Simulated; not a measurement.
# Cs2Cr2Cl6, PBE +U: a self-consistent calculation at fixed positions

Program: an electronic-structure code (development build), plane waves with its own PAW datasets. The cell matches entry 1524914 of the Crystallography Open Database, at 1.041 times its volume per atom.

## Input

Lengths are in Å, energies in eV and positions fractional. Keys for the starting density, mixing and convergence are left out.

```yaml
crystal:
  lattice:
    - [7.35370473, 0.0, 0.0]
    - [-3.67685236, 6.36849477, 0.0]
    - [0.0, 0.0, 6.30780847]
  symmetry: { detect: false, time_reversal: true }
  atoms:
    - { symbol: Cs, position: [0.3333, 0.6667, 0.75] }
    - { symbol: Cs, position: [0.6666, 0.3333, 0.25] }
    - { symbol: Cr, position: [0.0, 0.0, 0.0014], spin: 3.0 }
    - { symbol: Cr, position: [0.0, 0.0, 0.5014], spin: 3.0 }
    - { symbol: Cl, position: [0.1572, 0.8428, 0.2772] }
    - { symbol: Cl, position: [0.3144, 0.1572, 0.7772] }
    - { symbol: Cl, position: [0.1572, 0.3144, 0.2772] }
    - { symbol: Cl, position: [0.8428, 0.1572, 0.7772] }
    - { symbol: Cl, position: [0.6856, 0.8428, 0.2772] }
    - { symbol: Cl, position: [0.8428, 0.6856, 0.7772] }
kpoints:
  mp_grid: { grid: [3, 3, 3], shift: [0.0, 0.0, 0.0] }
magnetization:
  spin_polarized: true
scf:
  occupations: { method: gaussian, width: 0.2852 }
  lower_state_search: standard
hamiltonian:
  pseudopotentials: { kind: paw }
  xc: pbe
  hubbard:
    projectors: all-electron-ortho-atomic
    sites: [{ species: Cr, l: d, u_eff: 3.86 }]
basis:
  ecutwfc: 420
```

## Result

- Free energy: -24585.3201 eV per cell, -2458.5320 eV per atom (its zero depends on the PAW datasets)
- Energy extrapolated to zero smearing: -24585.3201 eV per cell
- Valence electrons: 88
- k-points at the start of the run: 14
- Spin: collinear
- Total spin moment of the cell: about 0.0 μB

Electrons near each atom are the smooth valence density's integral over a sphere (radii in Å: Cs 1.40, Cr 1.40, Cl 1.28). The spheres may overlap, only waves up to 11 Å⁻¹ are summed, and the values aren't ionic charges. The spin moments are the program's own, from other spheres that don't overlap.

| Atom | Electrons | Spin moment, μB |
|---|---|---|
| Cs 1 | 6.68 | 0.00 |
| Cs 2 | 6.68 | 0.00 |
| Cr 3 | 12.91 | 3.47 |
| Cr 4 | 12.91 | -3.47 |
| Cl 5 | 6.25 | -0.04 |
| Cl 6 | 6.25 | 0.00 |
| Cl 7 | 6.24 | 0.03 |
| Cl 8 | 6.24 | -0.03 |
| Cl 9 | 6.25 | 0.00 |
| Cl 10 | 6.25 | 0.04 |

Long-wave Fourier components of the smooth valence density, as its integral over the cell times exp(-iG·r), in electrons:

| h k l | d, Å | Re | Im |
|---|---|---|---|
| 1 0 0 | 6.369 | 26.7 | 0.00 |
| 1 -1 0 | 6.369 | 26.8 | 0.00 |
| 0 1 0 | 6.369 | 26.8 | 0.00 |
| 1 0 1 | 4.482 | 1.43 | 1.35 |
| 1 0 -1 | 4.482 | -1.43 | 1.34 |
| 1 -1 1 | 4.482 | -1.38 | -1.34 |
| 1 -1 -1 | 4.482 | 1.36 | -1.35 |
| 0 1 1 | 4.482 | -1.36 | -1.36 |
| 0 1 -1 | 4.482 | 1.38 | -1.34 |
| 2 -1 0 | 3.677 | 20.4 | 0.02 |
| 1 1 0 | 3.677 | 20.4 | -0.01 |
| 1 -2 0 | 3.677 | 20.5 | 0.03 |
| 2 0 0 | 3.184 | 4.65 | 0.00 |
| 2 -2 0 | 3.184 | 4.66 | 0.01 |

This state isn't known to be the ground state.
